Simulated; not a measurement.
# SnCuF6, PBE: a self-consistent calculation at fixed positions

Program: an electronic-structure code (development build), plane waves with its own PAW datasets. The cell is disordered. It was generated, and needn't be a real material.

## Input

Lengths are in Å, energies in eV and positions fractional. Keys for the starting density, mixing and convergence are left out.

```yaml
crystal:
  lattice:
    - [5.930646, -0.725326, 0.475]
    - [-0.277923, 4.954406, -0.183846]
    - [-0.397527, 0.252647, 4.327661]
  atoms:
    - { symbol: Sn, position: [0.788578, 0.013073, 0.057639] }
    - { symbol: Cu, position: [0.674833, 0.492657, 0.559635] }
    - { symbol: F, position: [0.414909, 0.33704, 0.056566] }
    - { symbol: F, position: [0.225738, 0.960351, 0.912386] }
    - { symbol: F, position: [0.259263, 0.630775, 0.604936] }
    - { symbol: F, position: [0.381032, 0.997104, 0.361145] }
    - { symbol: F, position: [0.02994, 0.537418, 0.968471] }
    - { symbol: F, position: [0.132394, 0.208936, 0.545334] }
kpoints:
  mp_grid: { grid: [3, 4, 4], shift: [0.5, 0.5, 0.5] }
magnetization:
  spin_polarized: false
scf:
  occupations: { method: fermi_dirac }
  lower_state_search: "off"
hamiltonian:
  pseudopotentials: { kind: paw }
  xc: pbe
basis:
  ecutwfc: 420
```

## Result

- Free energy: -17483.4507 eV per cell, -2185.4313 eV per atom (its zero depends on the PAW datasets)
- Energy extrapolated to zero smearing: -17483.2983 eV per cell
- Valence electrons: 75
- k-points at the start of the run: 24
- Spin: not polarised

Electrons near each atom are the smooth valence density's integral over a sphere (radii in Å: Sn 1.40, Cu 1.40, F 0.96). The spheres may overlap, only waves up to 11 Å⁻¹ are summed, and the values aren't ionic charges.

| Atom | Electrons |
|---|---|
| Sn 1 | 11.68 |
| Cu 2 | 17.71 |
| F 3 | 6.47 |
| F 4 | 6.41 |
| F 5 | 6.38 |
| F 6 | 6.43 |
| F 7 | 6.48 |
| F 8 | 6.44 |

Long-wave Fourier components of the smooth valence density, as its integral over the cell times exp(-iG·r), in electrons:

| h k l | d, Å | Re | Im |
|---|---|---|---|
| 1 0 0 | 5.896 | -4.08 | -0.52 |
| 0 1 0 | 4.884 | -5.91 | -5.47 |
| 0 0 1 | 4.351 | -3.24 | 5.42 |
| 1 -1 0 | 4.142 | 3.55 | -11.0 |
| 1 0 -1 | 3.525 | 7.52 | -6.23 |
| 1 0 1 | 3.478 | 11.3 | 2.07 |
| 1 1 0 | 3.469 | 4.57 | -7.17 |
| 0 1 1 | 3.287 | 12.9 | -12.1 |
| 0 1 -1 | 3.212 | 19.7 | 11.7 |
| 1 -1 -1 | 3.046 | -8.64 | 8.48 |
| 1 -1 1 | 2.957 | -0.88 | 10.2 |
| 2 0 0 | 2.948 | -18.2 | -6.26 |
| 2 -1 0 | 2.751 | -4.25 | 20.6 |
| 1 1 1 | 2.723 | 2.23 | 30.7 |

This state isn't known to be the ground state.
